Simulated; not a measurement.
# Al2O2W2, r2SCAN: a self-consistent calculation at fixed positions

Program: an electronic-structure code (development build), plane waves with its own PAW datasets. The cell is a known structure type with other elements put in, at an estimated volume. It was generated, and needn't be a real material.

## Input

Lengths are in Å, energies in eV and positions fractional. Keys for the starting density, mixing and convergence are left out.

```yaml
crystal:
  lattice:
    - [3.387761, 0.0, 0.0]
    - [0.0, 3.378403, 0.0]
    - [0.0, 0.0, 7.177936]
  atoms:
    - { symbol: Al, position: [0.0, 0.5, 0.07] }
    - { symbol: Al, position: [0.5, 0.0, 0.93] }
    - { symbol: O, position: [0.0, 0.0, 0.94] }
    - { symbol: O, position: [0.5, 0.5, 0.06] }
    - { symbol: W, position: [0.0, 0.0, 0.3] }
    - { symbol: W, position: [0.5, 0.5, 0.7] }
kpoints:
  mp_grid: { grid: [5, 5, 3], shift: [0.5, 0.5, 0.0] }
magnetization:
  spin_polarized: false
scf:
  occupations: { method: fermi_dirac, width: 0.0206 }
  lower_state_search: "off"
hamiltonian:
  pseudopotentials: { kind: paw }
  xc: r2scan
basis:
  ecutwfc: 500
```

## Result

- Free energy: -23000.8348 eV per cell, -3833.4725 eV per atom (its zero depends on the PAW datasets)
- Energy extrapolated to zero smearing: -23000.8309 eV per cell
- Valence electrons: 46
- k-points at the start of the run: 18
- Spin: not polarised

Electrons near each atom are the smooth valence density's integral over a sphere (radii in Å: Al 1.40, O 0.95, W 1.40). The spheres may overlap, only waves up to 11 Å⁻¹ are summed, and the values aren't ionic charges.

| Atom | Electrons |
|---|---|
| Al 1 | 5.09 |
| Al 2 | 5.09 |
| O 3 | 6.04 |
| O 4 | 6.04 |
| W 5 | 12.26 |
| W 6 | 12.26 |

Long-wave Fourier components of the smooth valence density, as its integral over the cell times exp(-iG·r), in electrons:

| h k l | d, Å | Re | Im |
|---|---|---|---|
| 0 0 1 | 7.178 | 6.90 | 0.00 |
| 0 0 2 | 3.589 | -6.22 | 0.00 |
| 1 0 1 | 3.064 | 0.00 | -11.6 |
| 1 0 -1 | 3.064 | 0.00 | 11.6 |
| 0 1 1 | 3.057 | 0.00 | -10.2 |
| 0 1 -1 | 3.057 | 0.00 | 10.2 |
| 1 0 2 | 2.464 | 0.00 | 11.4 |
| 1 0 -2 | 2.464 | 0.00 | -11.4 |
| 0 1 2 | 2.460 | 0.00 | 12.1 |
| 0 1 -2 | 2.460 | 0.00 | -12.1 |
| 0 0 3 | 2.393 | 11.5 | 0.00 |
| 1 1 0 | 2.392 | 18.0 | 0.00 |
| 1 -1 0 | 2.392 | 18.0 | 0.00 |
| 1 1 1 | 2.269 | 3.61 | 0.00 |

This state isn't known to be the ground state.
